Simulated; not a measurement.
# Li4Zn2Ga2Se8, r2SCAN: a self-consistent calculation at fixed positions

Program: an electronic-structure code (development build), plane waves with its own PAW datasets. The cell is a known structure type with other elements put in, then strained and with its atoms displaced. It was generated, and needn't be a real material.

## Input

Lengths are in Å, energies in eV and positions fractional. Keys for the starting density, mixing and convergence are left out.

```yaml
crystal:
  lattice:
    - [6.631679, -0.000742, 0.000174]
    - [-0.00078, 6.974307, 0.000402]
    - [-0.006986, 0.000477, 8.25657]
  atoms:
    - { symbol: Li, position: [0.375781, 0.164786, 0.352621] }
    - { symbol: Li, position: [0.877182, 0.836454, 0.858976] }
    - { symbol: Li, position: [0.372563, 0.669754, 0.089719] }
    - { symbol: Li, position: [0.873209, 0.33312, 0.593928] }
    - { symbol: Zn, position: [0.370808, 0.67014, 0.612116] }
    - { symbol: Zn, position: [0.87153, 0.32638, 0.110495] }
    - { symbol: Ga, position: [0.867884, 0.831054, 0.3593] }
    - { symbol: Ga, position: [0.36184, 0.176999, 0.861665] }
    - { symbol: Se, position: [0.490524, 0.820102, 0.358547] }
    - { symbol: Se, position: [0.989978, 0.188891, 0.860583] }
    - { symbol: Se, position: [0.489375, 0.33926, 0.605775] }
    - { symbol: Se, position: [0.988705, 0.658824, 0.111283] }
    - { symbol: Se, position: [0.492608, 0.830512, 0.854866] }
    - { symbol: Se, position: [0.984899, 0.16871, 0.356739] }
    - { symbol: Se, position: [0.997101, 0.671959, 0.60426] }
    - { symbol: Se, position: [0.491457, 0.324848, 0.109666] }
kpoints:
  mp_grid: { grid: [3, 3, 2], shift: [0.0, 0.5, 0.0] }
magnetization:
  spin_polarized: false
scf:
  occupations: { method: fermi_dirac }
  lower_state_search: "off"
hamiltonian:
  pseudopotentials: { kind: paw }
  xc: r2scan
basis:
  ecutwfc: 500
```

## Result

- Free energy: -58891.2704 eV per cell, -3680.7044 eV per atom (its zero depends on the PAW datasets)
- Energy extrapolated to zero smearing: -58891.1090 eV per cell
- Valence electrons: 190
- k-points at the start of the run: 10
- Spin: not polarised

Electrons near each atom are the smooth valence density's integral over a sphere (radii in Å: Li 1.40, Zn 1.40, Ga 1.40, Se 1.40). The spheres may overlap, only waves up to 11 Å⁻¹ are summed, and the values aren't ionic charges.

| Atom | Electrons |
|---|---|
| Li 1 | 2.82 |
| Li 2 | 2.77 |
| Li 3 | 2.85 |
| Li 4 | 2.87 |
| Zn 5 | 11.28 |
| Zn 6 | 11.30 |
| Ga 7 | 11.94 |
| Ga 8 | 11.91 |
| Se 9 | 15.03 |
| Se 10 | 15.07 |
| Se 11 | 15.02 |
| Se 12 | 15.04 |
| Se 13 | 15.05 |
| Se 14 | 15.06 |
| Se 15 | 15.04 |
| Se 16 | 15.05 |

Long-wave Fourier components of the smooth valence density, as its integral over the cell times exp(-iG·r), in electrons:

| h k l | d, Å | Re | Im |
|---|---|---|---|
| 0 0 1 | 8.257 | -0.31 | -0.86 |
| 0 1 0 | 6.974 | -2.53 | -0.91 |
| 1 0 0 | 6.632 | 0.35 | -0.05 |
| 0 1 1 | 5.328 | 2.21 | -23.9 |
| 0 1 -1 | 5.328 | -2.60 | -22.0 |
| 1 0 -1 | 5.173 | -17.6 | 17.1 |
| 1 0 1 | 5.168 | 19.9 | -16.0 |
| 1 -1 0 | 4.806 | 0.18 | 2.04 |
| 1 1 0 | 4.805 | -1.15 | -0.34 |
| 1 -1 -1 | 4.155 | -8.09 | -6.50 |
| 1 1 -1 | 4.154 | -12.0 | -7.63 |
| 1 -1 1 | 4.153 | -8.55 | -8.01 |
| 1 1 1 | 4.152 | -8.22 | -10.1 |
| 0 0 2 | 4.128 | 0.24 | 1.49 |

This state isn't known to be the ground state.
